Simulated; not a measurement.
# Nb3Ge6, a composed functional: a self-consistent calculation at fixed positions

Program: an electronic-structure code (development build), plane waves with its own PAW datasets. The cell is strained, with displaced atoms. It was generated, and needn't be a real material.

## Input

Lengths are in Å, energies in eV and positions fractional. Keys for the starting density, mixing and convergence are left out.

```yaml
crystal:
  lattice:
    - [2.405154, 4.377342, -0.081669]
    - [-2.561699, 4.467724, -0.096722]
    - [0.020554, -0.140637, 6.868148]
  atoms:
    - { symbol: Nb, position: [0.50501, 0.503798, 0.51565] }
    - { symbol: Nb, position: [0.519207, 0.99989, 0.83515] }
    - { symbol: Nb, position: [0.98787, 0.545619, 0.189798] }
    - { symbol: Ge, position: [0.120925, 0.200959, 0.495225] }
    - { symbol: Ge, position: [0.808344, 0.34189, 0.835943] }
    - { symbol: Ge, position: [0.672594, 0.150697, 0.167897] }
    - { symbol: Ge, position: [0.828719, 0.833293, 0.542357] }
    - { symbol: Ge, position: [0.165108, 0.678518, 0.863122] }
    - { symbol: Ge, position: [0.32497, 0.830991, 0.160816] }
kpoints:
  mp_grid: { grid: [4, 4, 3], shift: [0.5, 0.0, 0.0] }
magnetization:
  spin_polarized: false
scf:
  occupations: { method: fermi_dirac }
  lower_state_search: "off"
hamiltonian:
  pseudopotentials: { kind: paw }
  xc: { exchange: { pbe: 0.39, b88: 0.61 }, correlation: lyp }
basis:
  ecutwfc: 420
```

## Result

- Free energy: -39484.9275 eV per cell, -4387.2142 eV per atom (its zero depends on the PAW datasets)
- Energy extrapolated to zero smearing: -39484.8530 eV per cell
- Valence electrons: 123
- k-points at the start of the run: 24
- Spin: not polarised

Electrons near each atom are the smooth valence density's integral over a sphere (radii in Å: Nb 1.40, Ge 1.40). The spheres may overlap, only waves up to 11 Å⁻¹ are summed, and the values aren't ionic charges.

| Atom | Electrons |
|---|---|
| Nb 1 | 11.36 |
| Nb 2 | 11.47 |
| Nb 3 | 11.41 |
| Ge 4 | 13.12 |
| Ge 5 | 13.15 |
| Ge 6 | 13.12 |
| Ge 7 | 13.26 |
| Ge 8 | 13.25 |
| Ge 9 | 13.14 |

Long-wave Fourier components of the smooth valence density, as the integral over the cell of the density times exp(-iG·r), in electrons:

| h k l | d, Å | Re | Im |
|---|---|---|---|
| 0 0 1 | 6.864 | 1.58 | 2.02 |
| 1 1 0 | 4.418 | 4.45 | 3.06 |
| 0 1 0 | 4.396 | 1.34 | 3.34 |
| 1 0 0 | 4.263 | 3.89 | 5.08 |
| 1 1 -1 | 3.785 | 7.67 | 3.26 |
| 0 1 -1 | 3.744 | 0.82 | 7.72 |
| 0 1 1 | 3.661 | 1.06 | 0.87 |
| 1 1 1 | 3.648 | 7.01 | 4.44 |
| 1 0 -1 | 3.647 | -0.67 | -4.03 |
| 1 0 1 | 3.597 | -9.58 | -0.94 |
| 0 0 2 | 3.432 | 1.22 | -3.52 |
| 1 1 -2 | 2.765 | -6.35 | -3.16 |
| 0 1 -2 | 2.738 | -4.88 | 8.33 |
| 1 0 -2 | 2.694 | 0.74 | -8.27 |

This state isn't known to be the ground state.
